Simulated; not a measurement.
# S3Ta, r2SCAN: a self-consistent calculation at fixed positions

Program: an electronic-structure code (development build), plane waves with its own PAW datasets. The system is an isolated atom, molecule or cluster in a periodic box.

## Input

Lengths are in Å, energies in eV and positions fractional. Keys for the starting density, mixing and convergence are left out.

```yaml
crystal:
  lattice:
    - [18.611417, 0.0, 0.0]
    - [0.0, 18.611417, 0.0]
    - [0.0, 0.0, 18.611417]
  atoms:
    - { symbol: S, position: [0.5, 0.5, 0.5] }
    - { symbol: Ta, position: [0.566631608, 0.602045367, 0.5] }
    - { symbol: S, position: [0.638673474, 0.598873939, 0.40410119] }
    - { symbol: S, position: [0.496298244, 0.688420148, 0.5] }
kpoints:
  mp_grid: { grid: [1, 1, 1], shift: [0.0, 0.0, 0.0] }
magnetization:
  spin_polarized: true
scf:
  occupations: { method: fermi_dirac }
hamiltonian:
  pseudopotentials: { kind: paw }
  xc: r2scan
basis:
  ecutwfc: 500
```

## Result

- Free energy: -12660.7359 eV per cell, -3165.1840 eV per atom (its zero depends on the PAW datasets)
- Energy extrapolated to zero smearing: -12660.7295 eV per cell
- Valence electrons: 31
- k-points at the start of the run: 1
- Spin: collinear
- Total spin moment of the cell: about 1.0 μB

Electrons near each atom are the smooth valence density's integral over a sphere (radii in Å: S 1.32, Ta 1.40). The spheres may overlap, only waves up to 11 Å⁻¹ are summed, and the values aren't ionic charges. The spin moments are the program's own, from other spheres that don't overlap.

| Atom | Electrons | Spin moment, μB |
|---|---|---|
| S 1 | 5.19 | 0.32 |
| Ta 2 | 11.57 | -0.07 |
| S 3 | 5.24 | 0.24 |
| S 4 | 5.49 | 0.11 |

Long-wave Fourier components of the smooth valence density, as its integral over the cell times exp(-iG·r), in electrons:

| h k l | d, Å | Re | Im |
|---|---|---|---|
| 0 0 1 | 18.611 | -29.3 | -3.53 |
| 0 1 0 | 18.611 | -23.0 | 16.4 |
| 1 0 0 | 18.611 | -27.1 | 9.40 |
| 0 1 1 | 13.160 | 23.7 | -12.7 |
| 0 1 -1 | 13.160 | 19.7 | -18.3 |
| 1 0 1 | 13.160 | 28.5 | -6.18 |
| 1 0 -1 | 13.160 | 23.3 | -10.7 |
| 1 1 0 | 13.160 | 14.6 | -21.7 |
| 1 -1 0 | 13.160 | 25.4 | 6.76 |
| 1 1 1 | 10.745 | -17.6 | 20.0 |
| 1 1 -1 | 10.745 | -10.9 | 20.5 |
| 1 -1 1 | 10.745 | -24.7 | -10.1 |
| 1 -1 -1 | 10.745 | -23.1 | -3.58 |
| 0 0 2 | 9.306 | 24.9 | 5.46 |

This state isn't known to be the ground state.
